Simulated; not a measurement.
# B2Os3Lu, HSE06: a self-consistent calculation at fixed positions

Program: an electronic-structure code (development build), plane waves with its own PAW datasets. The cell is strained, with displaced atoms. It was generated, and needn't be a real material.

## Input

Lengths are in Å, energies in eV and positions fractional. Keys for the starting density, mixing and convergence are left out.

```yaml
crystal:
  lattice:
    - [5.49551, 0.01404, -0.022583]
    - [-2.735596, 4.687855, 0.025476]
    - [-0.012685, 0.0092, 3.061722]
  atoms:
    - { symbol: B, position: [0.337356, 0.687588, 0.051303] }
    - { symbol: B, position: [0.669778, 0.321298, 0.042051] }
    - { symbol: Os, position: [0.525677, 0.00284, 0.438314], spin: 2.0 }
    - { symbol: Os, position: [0.530123, 0.500236, 0.498579], spin: 2.0 }
    - { symbol: Os, position: [0.01508, 0.497369, 0.462929], spin: 2.0 }
    - { symbol: Lu, position: [0.996674, 0.976273, 0.966846] }
kpoints:
  mp_grid: { grid: [2, 2, 4], shift: [0, 0, 0] }
magnetization:
  spin_polarized: true
scf:
  occupations: { method: fermi_dirac }
hamiltonian:
  pseudopotentials: { kind: paw }
  xc: hse06
basis:
  ecutwfc: 420
```

## Result

The hybrid ran on the mesh above. Its free energy and density were then corrected to a 4×4×6 mesh, by adding the change that a PBE run showed between the two meshes.

- Free energy: -49202.8814 eV per cell, -8200.4802 eV per atom (its zero depends on the PAW datasets)
- Valence electrons: 79
- k-points at the start of the run: 12
- Spin: collinear, with every site's spin moment under 0.01 μB

Electrons near each atom are the smooth valence density's integral over a sphere (radii in Å: B 1.15, Os 1.40, Lu 1.40). The spheres may overlap, only waves up to 11 Å⁻¹ are summed, and the values aren't ionic charges.

| Atom | Electrons |
|---|---|
| B 1 | 3.53 |
| B 2 | 3.63 |
| Os 3 | 15.55 |
| Os 4 | 15.22 |
| Os 5 | 15.33 |
| Lu 6 | 22.93 |

Long-wave Fourier components of the smooth valence density, as its integral over the cell times exp(-iG·r), in electrons:

| h k l | d, Å | Re | Im |
|---|---|---|---|
| 1 0 0 | 4.753 | 6.53 | 3.73 |
| 1 -1 0 | 4.732 | 5.66 | -1.87 |
| 0 1 0 | 4.695 | 6.38 | 2.76 |
| 0 0 1 | 3.062 | -7.13 | -3.14 |
| 2 -1 0 | 2.748 | 10.5 | 0.59 |
| 1 1 0 | 2.726 | 9.90 | 3.23 |
| 1 -2 0 | 2.714 | 9.61 | -2.79 |
| 1 -1 -1 | 2.583 | 19.7 | -10.6 |
| 1 0 -1 | 2.579 | 21.1 | -6.30 |
| 0 1 1 | 2.572 | 21.6 | 4.88 |
| 1 0 1 | 2.569 | 21.4 | 3.25 |
| 1 -1 1 | 2.559 | 21.7 | 5.81 |
| 0 1 -1 | 2.557 | 22.5 | 0.07 |
| 2 0 0 | 2.377 | 33.1 | -5.31 |

This state isn't known to be the ground state.
